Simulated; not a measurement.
# Ge4Pt4Se4, PBE: a self-consistent calculation at fixed positions

Program: an electronic-structure code (development build), plane waves with its own PAW datasets. The cell is strained, with displaced atoms. It was generated, and needn't be a real material.

## Input

Lengths are in Å, energies in eV and positions fractional. Keys for the starting density, mixing and convergence are left out.

```yaml
crystal:
  lattice:
    - [5.825735, 0.002857, 0.016815]
    - [0.002884, 5.915693, -0.061871]
    - [0.016751, -0.061056, 5.821122]
  atoms:
    - { symbol: Ge, position: [0.420771, 0.100076, 0.592379] }
    - { symbol: Ge, position: [0.61187, 0.893427, 0.112925] }
    - { symbol: Ge, position: [0.11428, 0.151735, 0.139908] }
    - { symbol: Ge, position: [0.901585, 0.895408, 0.655289] }
    - { symbol: Pt, position: [0.019304, 0.759999, 0.005469] }
    - { symbol: Pt, position: [0.021422, 0.302184, 0.519598] }
    - { symbol: Pt, position: [0.512737, 0.760568, 0.482691] }
    - { symbol: Pt, position: [0.474521, 0.279666, 0.99413] }
    - { symbol: Se, position: [0.601864, 0.37911, 0.353428] }
    - { symbol: Se, position: [0.347544, 0.633573, 0.900706] }
    - { symbol: Se, position: [0.885783, 0.382924, 0.829163] }
    - { symbol: Se, position: [0.119546, 0.645074, 0.373756] }
kpoints:
  mp_grid: { grid: [3, 3, 3], shift: [0.5, 0.0, 0.0] }
magnetization:
  spin_polarized: false
scf:
  occupations: { method: fermi_dirac }
  lower_state_search: "off"
hamiltonian:
  pseudopotentials: { kind: paw }
  xc: pbe
basis:
  ecutwfc: 420
```

## Result

- Free energy: -89147.2787 eV per cell, -7428.9399 eV per atom (its zero depends on the PAW datasets)
- Energy extrapolated to zero smearing: -89147.2629 eV per cell
- Valence electrons: 192
- k-points at the start of the run: 14
- Spin: not polarised

Electrons near each atom are the smooth valence density's integral over a sphere (radii in Å: Ge 1.40, Pt 1.40, Se 1.40). The spheres may overlap, only waves up to 11 Å⁻¹ are summed, and the values aren't ionic charges.

| Atom | Electrons |
|---|---|
| Ge 1 | 13.45 |
| Ge 2 | 13.20 |
| Ge 3 | 13.21 |
| Ge 4 | 13.17 |
| Pt 5 | 17.70 |
| Pt 6 | 17.82 |
| Pt 7 | 17.49 |
| Pt 8 | 17.49 |
| Se 9 | 15.47 |
| Se 10 | 15.80 |
| Se 11 | 15.96 |
| Se 12 | 15.59 |

Long-wave Fourier components of the smooth valence density, as the integral over the cell of the density times exp(-iG·r), in electrons:

| h k l | d, Å | Re | Im |
|---|---|---|---|
| 0 1 0 | 5.915 | -8.09 | 1.35 |
| 1 0 0 | 5.826 | 0.57 | -7.57 |
| 0 0 1 | 5.820 | -0.05 | -0.93 |
| 0 1 -1 | 4.193 | -1.96 | 2.03 |
| 1 1 0 | 4.153 | -0.45 | 5.76 |
| 1 -1 0 | 4.148 | -9.51 | 1.68 |
| 1 0 1 | 4.129 | -3.91 | 4.63 |
| 0 1 1 | 4.106 | 1.34 | 2.91 |
| 1 0 -1 | 4.106 | 4.83 | -13.5 |
| 1 -1 1 | 3.409 | 3.93 | -17.8 |
| 1 1 -1 | 3.397 | 6.79 | 20.5 |
| 1 1 1 | 3.364 | 11.1 | 19.1 |
| 1 -1 -1 | 3.348 | 10.9 | -6.45 |
| 0 2 0 | 2.957 | -37.6 | 14.1 |

This state isn't known to be the ground state.
